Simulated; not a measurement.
# LiBi, r2SCAN: a self-consistent calculation at fixed positions

Program: an electronic-structure code (development build), plane waves with its own PAW datasets. The cell is a known structure type with other elements put in, then strained and with its atoms displaced. It was generated, and needn't be a real material.

## Input

Lengths are in Å, energies in eV and positions fractional. Keys for the starting density, mixing and convergence are left out.

```yaml
crystal:
  lattice:
    - [3.594236, 0.065422, 0.065778]
    - [0.065422, 3.541344, -0.009176]
    - [0.065778, -0.009176, 3.45985]
  atoms:
    - { symbol: Li, position: [0.014969, 0.003268, 0.000444] }
    - { symbol: Bi, position: [0.495079, 0.515625, 0.497129] }
kpoints:
  mp_grid: { grid: [5, 5, 5], shift: [0.5, 0.5, 0.5] }
magnetization:
  spin_polarized: false
scf:
  occupations: { method: methfessel_paxton, width: 0.0147 }
  lower_state_search: "off"
hamiltonian:
  pseudopotentials: { kind: paw }
  xc: r2scan
basis:
  ecutwfc: 500
```

## Result

- Free energy: -12616.9282 eV per cell, -6308.4641 eV per atom (its zero depends on the PAW datasets)
- Energy extrapolated to zero smearing: -12616.9281 eV per cell
- Valence electrons: 18
- k-points at the start of the run: 63
- Spin: not polarised

Electrons near each atom are the smooth valence density's integral over a sphere (radii in Å: Li 1.40, Bi 1.40). The spheres may overlap, only waves up to 11 Å⁻¹ are summed, and the values aren't ionic charges.

| Atom | Electrons |
|---|---|
| Li 1 | 2.61 |
| Bi 2 | 12.88 |

Long-wave Fourier components of the smooth valence density, as its integral over the cell times exp(-iG·r), in electrons:

| h k l | d, Å | Re | Im |
|---|---|---|---|
| 1 0 0 | 3.591 | -7.39 | -0.49 |
| 0 1 0 | 3.539 | -7.26 | 0.88 |
| 0 0 1 | 3.458 | -7.15 | -0.17 |
| 1 1 0 | 2.568 | 8.16 | -0.63 |
| 1 0 1 | 2.539 | 8.06 | 0.15 |
| 0 1 -1 | 2.481 | 7.80 | -0.74 |
| 1 -1 0 | 2.475 | 7.74 | 0.67 |
| 0 1 1 | 2.466 | 7.75 | -0.53 |
| 1 0 -1 | 2.445 | 7.66 | -0.07 |
| 1 1 1 | 2.084 | -3.17 | 0.05 |
| 1 -1 1 | 2.042 | -2.95 | -0.77 |
| 1 1 -1 | 2.040 | -2.98 | 0.21 |
| 1 -1 -1 | 1.985 | -2.75 | -0.57 |
| 2 0 0 | 1.795 | 4.86 | -0.04 |

This state isn't known to be the ground state.
